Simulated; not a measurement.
# Rb4Se4Ir2, PBE +U: a self-consistent calculation at fixed positions

Program: an electronic-structure code (development build), plane waves with its own PAW datasets. The cell is a known structure type with other elements put in, at an estimated volume. It was generated, and needn't be a real material.

## Input

Lengths are in Å, energies in eV and positions fractional. Keys for the starting density, mixing and convergence are left out.

```yaml
crystal:
  lattice:
    - [0.0, 0.0, 6.601303]
    - [7.382534, 0.0, 0.0]
    - [3.691267, 6.883972, -3.300652]
  atoms:
    - { symbol: Rb, position: [0.14753, 0.19177, 0.29506] }
    - { symbol: Rb, position: [0.85247, 0.80823, 0.70494] }
    - { symbol: Rb, position: [0.35247, 0.48683, 0.70494] }
    - { symbol: Rb, position: [0.64753, 0.51317, 0.29506] }
    - { symbol: Se, position: [0.89752, 0.29268, 0.79504] }
    - { symbol: Se, position: [0.10248, 0.70732, 0.20496] }
    - { symbol: Se, position: [0.60248, 0.08772, 0.20496] }
    - { symbol: Se, position: [0.39752, 0.91228, 0.79504] }
    - { symbol: Ir, position: [0.25, 0.0, 0.0], spin: 1.0 }
    - { symbol: Ir, position: [0.75, 0.0, 0.0], spin: -1.0 }
kpoints:
  mp_grid: { grid: [3, 3, 3], shift: [0.0, 0.0, 0.5] }
magnetization:
  spin_polarized: true
scf:
  occupations: { method: fermi_dirac, width: 0.0788 }
hamiltonian:
  pseudopotentials: { kind: paw }
  xc: pbe
  hubbard:
    sites: [{ species: Ir, l: d, u_eff: 2.86 }]
    projectors: all-electron-ortho-atomic
basis:
  ecutwfc: 420
```

## Result

- Free energy: -58817.2395 eV per cell, -5881.7240 eV per atom (its zero depends on the PAW datasets)
- Energy extrapolated to zero smearing: -58817.2383 eV per cell
- Valence electrons: 134
- k-points at the start of the run: 14 (the crystal's symmetry wasn't imposed)
- Spin: collinear
- Total spin moment of the cell: about 0.0 μB

Electrons near each atom are the smooth valence density's integral over a sphere (radii in Å: Rb 1.40, Se 1.40, Ir 1.40). The spheres may overlap, only waves up to 11 Å⁻¹ are summed, and the values aren't ionic charges. The spin moments are the program's own, from other spheres that don't overlap.

| Atom | Electrons | Spin moment, μB |
|---|---|---|
| Rb 1 | 7.45 | 0.00 |
| Rb 2 | 7.45 | 0.00 |
| Rb 3 | 7.45 | 0.00 |
| Rb 4 | 7.45 | 0.00 |
| Se 5 | 15.04 | 0.00 |
| Se 6 | 15.04 | 0.00 |
| Se 7 | 15.04 | 0.00 |
| Se 8 | 15.04 | 0.00 |
| Ir 9 | 15.76 | 1.35 |
| Ir 10 | 15.76 | -1.35 |

Long-wave Fourier components of the smooth valence density, as its integral over the cell times exp(-iG·r), in electrons:

| h k l | d, Å | Re | Im |
|---|---|---|---|
| 0 0 1 | 6.884 | 38.8 | 0.00 |
| 0 1 0 | 6.506 | 38.0 | 0.00 |
| 0 1 1 | 6.506 | 38.0 | 0.00 |
| 1 1 -1 | 4.003 | -27.5 | 0.00 |
| 1 -1 -2 | 4.003 | 27.5 | 0.00 |
| 1 1 1 | 4.003 | 27.5 | 0.00 |
| 1 -1 0 | 4.003 | -27.5 | 0.00 |
| 0 1 2 | 3.898 | 28.4 | 0.00 |
| 0 1 -1 | 3.898 | 28.4 | 0.00 |
| 0 2 1 | 3.691 | -21.6 | 0.00 |
| 0 0 2 | 3.442 | -34.2 | 0.00 |
| 2 0 -1 | 3.301 | 43.4 | 0.00 |
| 0 2 0 | 3.253 | 14.1 | 0.00 |
| 0 2 2 | 3.253 | 14.1 | 0.00 |

This state isn't known to be the ground state.
